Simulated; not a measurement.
# Se6Hf2, a composed functional: a self-consistent calculation at fixed positions

Program: an electronic-structure code (development build), plane waves with its own PAW datasets. The cell is a known structure type with other elements put in, then strained and with its atoms displaced. It was generated, and needn't be a real material.

## Input

Lengths are in Å, energies in eV and positions fractional. Keys for the starting density, mixing and convergence are left out.

```yaml
crystal:
  lattice:
    - [5.566462, -0.044369, 0.036108]
    - [-0.030919, 3.935566, 0.015994]
    - [-1.206611, 0.049864, 9.696139]
  atoms:
    - { symbol: Se, position: [0.92251, 0.766195, 0.170792] }
    - { symbol: Se, position: [0.110527, 0.246711, 0.821616] }
    - { symbol: Se, position: [0.435582, 0.770424, 0.167206] }
    - { symbol: Se, position: [0.512581, 0.181793, 0.809017] }
    - { symbol: Hf, position: [0.695046, 0.226073, 0.35743] }
    - { symbol: Hf, position: [0.309538, 0.702579, 0.664394] }
    - { symbol: Se, position: [0.765371, 0.716463, 0.553374] }
    - { symbol: Se, position: [0.241663, 0.235436, 0.462412] }
kpoints:
  mp_grid: { grid: [2, 3, 1], shift: [0, 0, 0] }
magnetization:
  spin_polarized: false
scf:
  occupations: { method: gaussian, width: 0.0852 }
hamiltonian:
  pseudopotentials: { kind: paw }
  xc:
    exchange: pbe
    correlation: pbe
    exx: { coeff: 0.106, omega: 0.104 }
basis:
  ecutwfc: 420
```

## Result

The hybrid ran on the mesh above. Its free energy and density were then corrected to a 3×5×2 mesh, by adding the change that a PBE run showed between the two meshes.

- Free energy: -64268.0683 eV per cell, -8033.5085 eV per atom (its zero depends on the PAW datasets)
- Valence electrons: 148
- k-points at the start of the run: 4
- Spin: not polarised

Electrons near each atom are the smooth valence density's integral over a sphere (radii in Å: Se 1.40, Hf 1.40). The spheres may overlap, only waves up to 11 Å⁻¹ are summed, and the values aren't ionic charges.

| Atom | Electrons |
|---|---|
| Se 1 | 14.78 |
| Se 2 | 15.09 |
| Se 3 | 14.82 |
| Se 4 | 15.23 |
| Hf 5 | 23.61 |
| Hf 6 | 23.90 |
| Se 7 | 15.09 |
| Se 8 | 15.09 |

Long-wave Fourier components of the smooth valence density, as the integral over the cell of the density times exp(-iG·r), in electrons:

| h k l | d, Å | Re | Im |
|---|---|---|---|
| 0 0 1 | 9.704 | -30.4 | 4.67 |
| 1 0 0 | 5.528 | -17.4 | -6.74 |
| 1 0 -1 | 5.065 | -27.8 | -1.17 |
| 0 0 2 | 4.852 | -24.8 | -3.59 |
| 1 0 1 | 4.578 | 38.5 | -8.50 |
| 0 1 0 | 3.935 | 3.97 | 0.04 |
| 1 0 -2 | 3.878 | 24.3 | 7.77 |
| 0 1 1 | 3.657 | 10.3 | -0.34 |
| 0 1 -1 | 3.636 | 1.09 | 11.1 |
| 1 0 2 | 3.452 | -5.02 | 5.79 |
| 0 0 3 | 3.235 | -24.0 | -11.5 |
| 1 -1 0 | 3.228 | -6.99 | 2.90 |
| 1 1 0 | 3.184 | -1.05 | 5.66 |
| 1 -1 -1 | 3.135 | 7.78 | -2.97 |

This state isn't known to be the ground state.
